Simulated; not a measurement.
# Nb2S2C, r2SCAN +U: a self-consistent calculation at fixed positions

Program: an electronic-structure code (development build), plane waves with its own PAW datasets. The cell is strained, with displaced atoms. It was generated, and needn't be a real material.

## Input

Lengths are in Å, energies in eV and positions fractional. Keys for the starting density, mixing and convergence are left out.

```yaml
crystal:
  lattice:
    - [3.311148, 0.000211, 0.080685]
    - [-1.655391, 2.880459, -0.058885]
    - [0.210955, -0.055981, 8.512532]
  atoms:
    - { symbol: Nb, position: [0.340241, 0.67333, 0.145948] }
    - { symbol: Nb, position: [0.687805, 0.331451, 0.866879] }
    - { symbol: S, position: [0.326605, 0.649167, 0.667696] }
    - { symbol: S, position: [0.633152, 0.329456, 0.325236] }
    - { symbol: C, position: [0.994257, 0.033586, 0.002144] }
kpoints:
  mp_grid: { grid: [6, 6, 2], shift: [0.5, 0.0, 0.5] }
magnetization:
  spin_polarized: false
scf:
  occupations: { method: methfessel_paxton, width: 0.0136 }
  lower_state_search: "off"
hamiltonian:
  pseudopotentials: { kind: paw }
  xc: r2scan
  hubbard:
    projectors: all-electron-ortho-atomic
    sites: [{ species: C, l: p, u_eff: 2.57 }]
basis:
  ecutwfc: 500
```

## Result

- Free energy: -11193.4683 eV per cell, -2238.6937 eV per atom (its zero depends on the PAW datasets)
- Energy extrapolated to zero smearing: -11193.4683 eV per cell
- Valence electrons: 42
- k-points at the start of the run: 36
- Spin: not polarised

Electrons near each atom are the smooth valence density's integral over a sphere (radii in Å: Nb 1.40, S 1.32, C 1.06). The spheres may overlap, only waves up to 11 Å⁻¹ are summed, and the values aren't ionic charges.

| Atom | Electrons |
|---|---|
| Nb 1 | 11.56 |
| Nb 2 | 11.48 |
| S 3 | 5.35 |
| S 4 | 5.50 |
| C 5 | 4.00 |

Eigenvalues of the Hubbard occupation matrices (for one spin):

- C 5 2p: 0.57 0.57 0.58

Long-wave Fourier components of the smooth valence density, as the integral over the cell of the density times exp(-iG·r), in electrons:

| h k l | d, Å | Re | Im |
|---|---|---|---|
| 0 0 1 | 8.504 | 13.6 | -0.77 |
| 0 0 2 | 4.252 | -4.49 | -0.04 |
| 0 1 0 | 2.880 | -6.48 | -0.59 |
| 1 0 0 | 2.869 | -6.32 | 0.26 |
| 1 -1 0 | 2.868 | -6.81 | 0.97 |
| 0 0 3 | 2.835 | -3.91 | 1.54 |
| 1 -1 1 | 2.759 | 2.64 | -0.09 |
| 1 0 1 | 2.749 | -5.19 | 2.26 |
| 0 1 -1 | 2.739 | -5.30 | -0.55 |
| 0 1 1 | 2.717 | 4.35 | -0.91 |
| 1 0 -1 | 2.690 | 4.71 | -0.37 |
| 1 -1 -1 | 2.678 | -5.42 | 1.12 |
| 1 -1 2 | 2.434 | 14.3 | -0.71 |
| 1 0 2 | 2.419 | -7.23 | 1.20 |

This state isn't known to be the ground state.
